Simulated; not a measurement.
# Pb2Cl2, a composed functional: a self-consistent calculation at fixed positions

Program: an electronic-structure code (development build), plane waves with its own PAW datasets. The cell is a known structure type with other elements put in, at an estimated volume. It was generated, and needn't be a real material.

## Input

Lengths are in Å, energies in eV and positions fractional. Keys for the starting density, mixing and convergence are left out.

```yaml
crystal:
  lattice:
    - [0.0, 4.647529, 0.0]
    - [4.647529, 0.0, 0.0]
    - [2.323765, 2.323765, -5.657234]
  atoms:
    - { symbol: Pb, position: [0.119, 0.119, 0.762] }
    - { symbol: Pb, position: [0.881, 0.881, 0.238] }
    - { symbol: Cl, position: [0.3356, 0.3356, 0.3288] }
    - { symbol: Cl, position: [0.6644, 0.6644, 0.6712] }
kpoints:
  mp_grid: { grid: [3, 3, 2], shift: [0, 0, 0] }
magnetization:
  spin_polarized: false
scf:
  occupations: { method: fermi_dirac, width: 0.0191 }
hamiltonian:
  pseudopotentials: { kind: paw }
  xc: { preset: r2scan0, exx: 0.119 }
basis:
  ecutwfc: 500
```

## Result

The hybrid ran on the mesh above. Its free energy and density were then corrected to a 4×4×3 mesh, by adding the change that an r2SCAN run showed between the two meshes.

- Free energy: -26006.8904 eV per cell, -6501.7226 eV per atom (its zero depends on the PAW datasets)
- Valence electrons: 42
- k-points at the start of the run: 8
- Spin: not polarised

Electrons near each atom are the smooth valence density's integral over a sphere (radii in Å: Pb 1.40, Cl 1.28). The spheres may overlap, only waves up to 11 Å⁻¹ are summed, and the values aren't ionic charges.

| Atom | Electrons |
|---|---|
| Pb 1 | 12.00 |
| Pb 2 | 12.00 |
| Cl 3 | 6.25 |
| Cl 4 | 6.25 |

Long-wave Fourier components of the smooth valence density, as its integral over the cell times exp(-iG·r), in electrons:

| h k l | d, Å | Re | Im |
|---|---|---|---|
| 0 0 1 | 5.657 | -3.64 | 0.00 |
| 0 1 0 | 4.299 | 9.39 | 0.00 |
| 0 1 1 | 4.299 | 9.39 | 0.00 |
| 1 0 0 | 4.299 | 9.39 | 0.00 |
| 1 0 1 | 4.299 | 9.39 | 0.00 |
| 1 1 1 | 3.286 | 24.2 | 0.00 |
| 1 -1 0 | 3.286 | 24.1 | 0.00 |
| 0 1 -1 | 2.929 | -2.15 | 0.00 |
| 1 0 2 | 2.929 | -2.15 | 0.00 |
| 1 0 -1 | 2.929 | -2.15 | 0.00 |
| 0 1 2 | 2.929 | -2.15 | 0.00 |
| 1 1 0 | 2.842 | -2.01 | 0.00 |
| 1 1 2 | 2.842 | -2.01 | 0.00 |
| 1 -1 1 | 2.842 | -2.02 | 0.00 |

This state isn't known to be the ground state.
